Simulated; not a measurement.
# AuSmSn, PBE: a self-consistent calculation at fixed positions

Program: an electronic-structure code (development build), plane waves with its own PAW datasets. The cell is a known structure type with other elements put in, at an estimated volume. It was generated, and needn't be a real material.

## Input

Lengths are in Å, energies in eV and positions fractional. Keys for the starting density, mixing and convergence are left out.

```yaml
crystal:
  lattice:
    - [0.0, 3.40379095, 3.40379095]
    - [3.40379095, 0.0, 3.40379095]
    - [3.40379095, 3.40379095, 0.0]
  atoms:
    - { symbol: Au, position: [0.25, 0.25, 0.25] }
    - { symbol: Sm, position: [0.5, 0.5, 0.5], spin: 5, spin_axis: [1.0, 0.0, 0.0] }
    - { symbol: Sn, position: [0.0, 0.0, 0.0] }
kpoints:
  mp_grid: { grid: [5, 5, 5], shift: [0.0, 0.0, 0.0] }
magnetization:
  noncollinear: true
  spin_orbit: false
  spin_spiral: { q: [0.0, 0.0, 0.5] }
scf:
  occupations: { method: methfessel_paxton, width: 0.1114 }
hamiltonian:
  pseudopotentials: { kind: paw }
  xc: pbe
basis:
  ecutwfc: 420
```

## Result

- Free energy: -27420.0859 eV per cell, -9140.0286 eV per atom (its zero depends on the PAW datasets)
- Energy extrapolated to zero smearing: -27420.0790 eV per cell
- Valence electrons: 49
- k-points at the start of the run: 19
- Spin: spinor wavefunctions

Electrons near each atom are the smooth valence density's integral over a sphere (radii in Å: Au 1.40, Sm 1.40, Sn 1.40). The spheres may overlap, only waves up to 11 Å⁻¹ are summed, and the values aren't ionic charges. The spin moments are the program's own, under a smooth weight round each atom that overlaps its neighbours', so an atom can show some of a neighbour's spin and they needn't add up to the total. Each is in the spiral's frame at its atom.

| Atom | Electrons | Spin moment (x, y, z), μB |
|---|---|---|
| Au 1 | 17.97 | 0.00, 0.00, 0.00 |
| Sm 2 | 13.77 | 5.22, 0.05, 0.00 |
| Sn 3 | 12.26 | 0.00, 0.01, 0.00 |

Long-wave Fourier components of the smooth valence density, as the integral over the cell of the density times exp(-iG·r), in electrons:

| h k l | d, Å | Re | Im |
|---|---|---|---|
| 0 0 1 | 3.930 | -0.88 | -14.2 |
| 0 1 0 | 3.930 | -0.88 | -14.2 |
| 1 0 0 | 3.930 | -0.88 | -14.2 |
| 1 1 1 | 3.930 | -0.88 | 14.2 |
| 0 1 1 | 3.404 | 5.80 | 0.00 |
| 1 0 1 | 3.404 | 5.80 | 0.00 |
| 1 1 0 | 3.404 | 5.80 | 0.00 |
| 1 1 2 | 2.407 | 22.5 | 0.00 |
| 1 -1 0 | 2.407 | 22.5 | 0.00 |
| 0 1 -1 | 2.407 | 22.5 | 0.00 |
| 1 0 -1 | 2.407 | 22.5 | 0.00 |
| 1 2 1 | 2.407 | 22.5 | 0.00 |
| 2 1 1 | 2.407 | 22.5 | 0.00 |
| 0 1 2 | 2.053 | -0.03 | 7.24 |

A later search on this cell and these settings reached a state 2.6 meV per atom lower, so the state above isn't the ground state. An open f shell has many self-consistent states, and a run often ends in a higher one.
